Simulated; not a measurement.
# Mn2CaSb2, HSE06: a self-consistent calculation at fixed positions

Program: an electronic-structure code (development build), plane waves with its own PAW datasets. The cell is a known structure type with other elements put in, at an estimated volume. It was generated, and needn't be a real material.

## Input

Lengths are in Å, energies in eV and positions fractional. Keys for the starting density, mixing and convergence are left out.

```yaml
crystal:
  lattice:
    - [4.449528, 0.0, 0.0]
    - [-2.224764, 3.853405, 0.0]
    - [0.0, 0.0, 7.478333]
  atoms:
    - { symbol: Mn, position: [0.3333, 0.6667, 0.6307] }
    - { symbol: Mn, position: [0.6667, 0.3333, 0.3693] }
    - { symbol: Ca, position: [0.0, 0.0, 0.0] }
    - { symbol: Sb, position: [0.3333, 0.6667, 0.2571] }
    - { symbol: Sb, position: [0.6667, 0.3333, 0.7429] }
kpoints:
  mp_grid: { grid: [3, 3, 2], shift: [0, 0, 0] }
magnetization:
  spin_polarized: false
scf:
  occupations: { method: fermi_dirac }
hamiltonian:
  pseudopotentials: { kind: paw }
  xc: hse06
basis:
  ecutwfc: 420
```

## Result

The hybrid ran on the mesh above. Its free energy and density were then corrected to a 5×5×3 mesh, by adding the change that a PBE run showed between the two meshes.

- Free energy: -22586.4198 eV per cell, -4517.2840 eV per atom (its zero depends on the PAW datasets)
- Valence electrons: 70
- k-points at the start of the run: 8
- Spin: not polarised

Electrons near each atom are the smooth valence density's integral over a sphere (radii in Å: Mn 1.40, Ca 1.40, Sb 1.40). The spheres may overlap, only waves up to 11 Å⁻¹ are summed, and the values aren't ionic charges.

| Atom | Electrons |
|---|---|
| Mn 1 | 14.18 |
| Mn 2 | 14.18 |
| Ca 3 | 8.35 |
| Sb 4 | 13.28 |
| Sb 5 | 13.28 |

Long-wave Fourier components of the smooth valence density, as its integral over the cell times exp(-iG·r), in electrons:

| h k l | d, Å | Re | Im |
|---|---|---|---|
| 0 0 1 | 7.478 | -11.5 | 0.00 |
| 0 1 0 | 3.853 | -15.9 | 0.00 |
| 1 0 0 | 3.853 | -15.9 | 0.00 |
| 1 -1 0 | 3.853 | -15.9 | 0.00 |
| 0 0 2 | 3.739 | -16.3 | 0.00 |
| 1 0 1 | 3.425 | 11.3 | 0.00 |
| 1 0 -1 | 3.425 | 17.0 | 0.00 |
| 0 1 1 | 3.425 | 17.0 | 0.00 |
| 0 1 -1 | 3.425 | 11.3 | 0.00 |
| 1 -1 1 | 3.425 | 17.0 | 0.00 |
| 1 -1 -1 | 3.425 | 11.4 | 0.00 |
| 0 1 2 | 2.683 | 29.1 | 0.00 |
| 0 1 -2 | 2.683 | -1.61 | 0.00 |
| 1 0 2 | 2.683 | -1.61 | 0.00 |

This state isn't known to be the ground state.
